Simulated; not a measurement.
# TiOs, PBEsol: a self-consistent calculation at fixed positions

Program: an electronic-structure code (development build), plane waves with its own PAW datasets. The cell matches entry 1537945 of the Crystallography Open Database, at 0.964 times its volume per atom.

## Input

Lengths are in Å, energies in eV and positions fractional. Keys for the starting density, mixing and convergence are left out.

```yaml
crystal:
  lattice:
    - [3.042958, 0.0, 0.0]
    - [0.0, 3.042958, 0.0]
    - [0.0, 0.0, 3.042958]
  atoms:
    - { symbol: Ti, position: [0.5, 0.5, 0.5] }
    - { symbol: Os, position: [0.0, 0.0, 0.0] }
kpoints:
  mp_grid: { grid: [6, 6, 6], shift: [0.0, 0.0, 0.0] }
magnetization:
  spin_polarized: false
scf:
  occupations: { method: gaussian, width: 0.0137 }
  lower_state_search: "off"
hamiltonian:
  pseudopotentials: { kind: paw }
  xc: pbesol
basis:
  ecutwfc: 420
```

## Result

- Free energy: -13726.3411 eV per cell, -6863.1705 eV per atom (its zero depends on the PAW datasets)
- Energy extrapolated to zero smearing: -13726.3409 eV per cell
- Valence electrons: 28
- k-points at the start of the run: 20
- Spin: not polarised

Electrons near each atom are the smooth valence density's integral over a sphere (radii in Å: Ti 1.40, Os 1.40). The spheres may overlap, only waves up to 11 Å⁻¹ are summed, and the values aren't ionic charges.

| Atom | Electrons |
|---|---|
| Ti 1 | 11.49 |
| Os 2 | 15.07 |

Long-wave Fourier components of the smooth valence density, as its integral over the cell times exp(-iG·r), in electrons:

| h k l | d, Å | Re | Im |
|---|---|---|---|
| 0 0 1 | 3.043 | 1.82 | 0.00 |
| 0 1 0 | 3.043 | 1.82 | 0.00 |
| 1 0 0 | 3.043 | 1.82 | 0.00 |
| 0 1 1 | 2.152 | 11.0 | 0.00 |
| 0 1 -1 | 2.152 | 11.0 | 0.00 |
| 1 0 1 | 2.152 | 11.0 | 0.00 |
| 1 0 -1 | 2.152 | 11.0 | 0.00 |
| 1 1 0 | 2.152 | 11.0 | 0.00 |
| 1 -1 0 | 2.152 | 11.0 | 0.00 |
| 1 1 1 | 1.757 | -0.11 | 0.00 |
| 1 1 -1 | 1.757 | -0.11 | 0.00 |
| 1 -1 1 | 1.757 | -0.11 | 0.00 |
| 1 -1 -1 | 1.757 | -0.11 | 0.00 |
| 0 0 2 | 1.522 | 5.66 | 0.00 |

This state isn't known to be the ground state.
